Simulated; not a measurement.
# Fe2V2F6, a composed functional: a self-consistent calculation at fixed positions

Program: an electronic-structure code (development build), plane waves with its own PAW datasets. The cell is a known structure type with other elements put in, then strained and with its atoms displaced. It was generated, and needn't be a real material.

## Input

Lengths are in Å, energies in eV and positions fractional. Keys for the starting density, mixing and convergence are left out.

```yaml
crystal:
  lattice:
    - [0.024586, -2.976441, 4.337651]
    - [2.418098, -1.734598, -4.337686]
    - [3.304639, 1.714701, 4.356436]
  atoms:
    - { symbol: Fe, position: [0.635038, 0.365152, 0.082868] }
    - { symbol: Fe, position: [0.315083, 0.5843, 0.924941] }
    - { symbol: V, position: [0.837376, 0.123911, 0.435261] }
    - { symbol: V, position: [0.185863, 0.896122, 0.579095] }
    - { symbol: F, position: [0.067933, 0.554609, 0.711672] }
    - { symbol: F, position: [0.435674, 0.260078, 0.749688] }
    - { symbol: F, position: [0.765626, 0.930674, 0.727059] }
    - { symbol: F, position: [0.946914, 0.475298, 0.262417] }
    - { symbol: F, position: [0.545486, 0.739243, 0.24002] }
    - { symbol: F, position: [0.259685, 0.055684, 0.254772] }
kpoints:
  mp_grid: { grid: [4, 4, 4], shift: [0.5, 0.5, 0.5] }
magnetization:
  spin_polarized: false
scf:
  occupations: { method: gaussian, width: 0.0198 }
  lower_state_search: "off"
hamiltonian:
  pseudopotentials: { kind: paw }
  xc: { exchange: { pbe: 0.18, slater: 0.82 }, correlation: lda }
basis:
  ecutwfc: 420
```

## Result

- Free energy: -19400.6154 eV per cell, -1940.0615 eV per atom (its zero depends on the PAW datasets)
- Energy extrapolated to zero smearing: -19400.6133 eV per cell
- Valence electrons: 100
- k-points at the start of the run: 32
- Spin: not polarised

Electrons near each atom are the smooth valence density's integral over a sphere (radii in Å: Fe 1.40, V 1.40, F 0.96). The spheres may overlap, only waves up to 11 Å⁻¹ are summed, and the values aren't ionic charges.

| Atom | Electrons |
|---|---|
| Fe 1 | 15.61 |
| Fe 2 | 15.87 |
| V 3 | 12.14 |
| V 4 | 12.64 |
| F 5 | 6.71 |
| F 6 | 6.82 |
| F 7 | 6.68 |
| F 8 | 6.70 |
| F 9 | 6.73 |
| F 10 | 6.70 |

Long-wave Fourier components of the smooth valence density, as its integral over the cell times exp(-iG·r), in electrons:

| h k l | d, Å | Re | Im |
|---|---|---|---|
| 0 0 1 | 4.848 | 2.49 | 0.06 |
| 1 0 0 | 4.367 | -4.79 | -4.13 |
| 0 1 0 | 4.367 | -6.38 | -2.63 |
| 1 -1 1 | 4.343 | -2.56 | 1.52 |
| 0 1 -1 | 3.882 | -20.8 | -2.20 |
| 1 0 1 | 3.881 | -7.82 | 0.56 |
| 1 -1 0 | 3.843 | -10.1 | -0.73 |
| 1 -1 2 | 2.846 | -30.5 | 4.25 |
| 1 0 -1 | 2.845 | -30.7 | -4.06 |
| 0 1 1 | 2.844 | -32.5 | -1.37 |
| 1 1 0 | 2.653 | 18.7 | 5.45 |
| 2 -1 1 | 2.630 | 21.5 | -0.04 |
| 1 -2 1 | 2.630 | 20.7 | -3.87 |
| 0 1 -2 | 2.459 | 0.00 | -0.90 |

This state isn't known to be the ground state.
